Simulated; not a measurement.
# O6F2K6C2, r2SCAN: a self-consistent calculation at fixed positions

Program: an electronic-structure code (development build), plane waves with its own PAW datasets. The cell is strained, with displaced atoms. It was generated, and needn't be a real material.

## Input

Lengths are in Å, energies in eV and positions fractional. Keys for the starting density, mixing and convergence are left out.

```yaml
crystal:
  lattice:
    - [3.731683, 2.118514, 5.368009]
    - [-3.695144, 2.027484, 5.378882]
    - [-0.060565, -4.256935, 5.416924]
  atoms:
    - { symbol: O, position: [0.911594, 0.742943, 0.585434] }
    - { symbol: O, position: [0.570764, 0.930988, 0.753656] }
    - { symbol: O, position: [0.743104, 0.584075, 0.927597] }
    - { symbol: O, position: [0.079888, 0.233176, 0.427624] }
    - { symbol: O, position: [0.428297, 0.079617, 0.24877] }
    - { symbol: O, position: [0.255895, 0.427268, 0.071804] }
    - { symbol: F, position: [0.997793, 0.010596, 0.003] }
    - { symbol: F, position: [0.499697, 0.507209, 0.501641] }
    - { symbol: K, position: [0.326933, 0.750416, 0.179883] }
    - { symbol: K, position: [0.195469, 0.304618, 0.753584] }
    - { symbol: K, position: [0.767196, 0.168984, 0.324174] }
    - { symbol: K, position: [0.681761, 0.253254, 0.813651] }
    - { symbol: K, position: [0.823739, 0.671552, 0.252178] }
    - { symbol: K, position: [0.238545, 0.81655, 0.699639] }
    - { symbol: C, position: [0.742663, 0.769465, 0.749982] }
    - { symbol: C, position: [0.245501, 0.248281, 0.258426] }
kpoints:
  mp_grid: { grid: [3, 3, 3], shift: [0.0, 0.5, 0.0] }
magnetization:
  spin_polarized: false
scf:
  occupations: { method: fermi_dirac }
  lower_state_search: "off"
hamiltonian:
  pseudopotentials: { kind: paw }
  xc: r2scan
basis:
  ecutwfc: 500
```

## Result

- Free energy: -14801.8288 eV per cell, -925.1143 eV per atom (its zero depends on the PAW datasets)
- Energy extrapolated to zero smearing: -14801.8288 eV per cell
- Valence electrons: 112
- k-points at the start of the run: 14
- Spin: not polarised

Electrons near each atom are the smooth valence density's integral over a sphere (radii in Å: O 0.95, F 0.96, K 1.40, C 1.06). The spheres may overlap, only waves up to 11 Å⁻¹ are summed, and the values aren't ionic charges.

| Atom | Electrons |
|---|---|
| O 1 | 6.03 |
| O 2 | 6.05 |
| O 3 | 5.94 |
| O 4 | 6.04 |
| O 5 | 5.94 |
| O 6 | 5.92 |
| F 7 | 6.75 |
| F 8 | 6.74 |
| K 9 | 7.88 |
| K 10 | 7.88 |
| K 11 | 7.88 |
| K 12 | 7.88 |
| K 13 | 7.88 |
| K 14 | 7.87 |
| C 15 | 6.20 |
| C 16 | 5.92 |

Long-wave Fourier components of the smooth valence density, as the integral over the cell of the density times exp(-iG·r), in electrons:

| h k l | d, Å | Re | Im |
|---|---|---|---|
| 1 0 0 | 5.991 | -0.39 | 0.15 |
| 0 0 1 | 5.920 | 0.79 | 0.89 |
| 0 1 0 | 5.890 | 1.33 | -0.25 |
| 1 1 1 | 5.388 | -1.05 | -0.11 |
| 0 1 1 | 5.076 | -2.79 | 1.13 |
| 1 0 1 | 4.997 | -2.80 | -2.01 |
| 1 1 0 | 4.950 | -2.31 | -0.91 |
| 1 -1 0 | 3.712 | 8.45 | 0.58 |
| 1 0 -1 | 3.708 | 5.31 | -0.30 |
| 0 1 -1 | 3.630 | 6.00 | 0.28 |
| 1 1 2 | 3.427 | 25.9 | -0.73 |
| 2 1 1 | 3.414 | 26.3 | -0.30 |
| 1 2 1 | 3.400 | 26.1 | -2.18 |
| 1 -1 -1 | 3.180 | -2.10 | 0.04 |

This state isn't known to be the ground state.
